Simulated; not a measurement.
# AgAsSe2, PBE: a self-consistent calculation at fixed positions

Program: an electronic-structure code (development build), plane waves with its own PAW datasets. The cell is strained, with displaced atoms. It was generated, and needn't be a real material. It carries a charge of -1 e.

## Input

Lengths are in Å, energies in eV and positions fractional. Keys for the starting density, mixing and convergence are left out.

```yaml
crystal:
  lattice:
    - [3.802003, 0.000403, -0.016741]
    - [-1.900652, 3.257013, -0.022292]
    - [-1.929928, 1.024108, 6.651777]
  atoms:
    - { symbol: Ag, position: [0.525895, 0.43079, 0.506044], spin: 0.25 }
    - { symbol: As, position: [0.988541, 0.988518, 0.018802], spin: 0.25 }
    - { symbol: Se, position: [0.261986, 0.705141, 0.791791], spin: 0.25 }
    - { symbol: Se, position: [0.732353, 0.272586, 0.200003], spin: 0.25 }
kpoints:
  mp_grid: { grid: [6, 6, 3], shift: [0.0, 0.5, 0.0] }
magnetization:
  spin_polarized: true
scf:
  occupations: { method: fermi_dirac, width: 0.0827 }
hamiltonian:
  pseudopotentials: { kind: paw }
  xc: pbe
basis:
  ecutwfc: 420
total_charge: -1.0
```

## Result

- Free energy: -23371.8441 eV per cell, -5842.9610 eV per atom (its zero depends on the PAW datasets)
- Energy extrapolated to zero smearing: -23371.8238 eV per cell
- Valence electrons: 67
- k-points at the start of the run: 54
- Spin: collinear, with every site's spin moment under 0.01 μB

Electrons near each atom are the smooth valence density's integral over a sphere (radii in Å: Ag 1.40, As 1.40, Se 1.40). The spheres may overlap, only waves up to 11 Å⁻¹ are summed, and the values aren't ionic charges.

| Atom | Electrons |
|---|---|
| Ag 1 | 18.06 |
| As 2 | 14.30 |
| Se 3 | 15.19 |
| Se 4 | 15.30 |

Long-wave Fourier components of the smooth valence density, as the integral over the cell of the density times exp(-iG·r), in electrons:

| h k l | d, Å | Re | Im |
|---|---|---|---|
| 0 0 1 | 6.653 | 4.47 | -0.69 |
| 0 0 2 | 3.326 | 4.44 | -4.48 |
| 1 -1 -1 | 3.239 | -0.50 | 8.25 |
| 1 0 0 | 3.231 | -4.79 | 2.85 |
| 0 1 0 | 3.224 | -6.38 | -5.17 |
| 1 0 -1 | 3.135 | 1.10 | 0.48 |
| 1 -1 0 | 3.121 | -0.23 | -6.21 |
| 0 1 1 | 3.079 | 0.09 | 2.42 |
| 0 1 -1 | 2.751 | 37.8 | 7.98 |
| 1 -1 -2 | 2.740 | 39.0 | -5.75 |
| 1 0 1 | 2.722 | 39.8 | -1.96 |
| 1 0 -2 | 2.557 | -11.6 | 3.97 |
| 1 -1 1 | 2.538 | -10.8 | 5.79 |
| 0 1 2 | 2.501 | -8.28 | -6.07 |

This state isn't known to be the ground state.
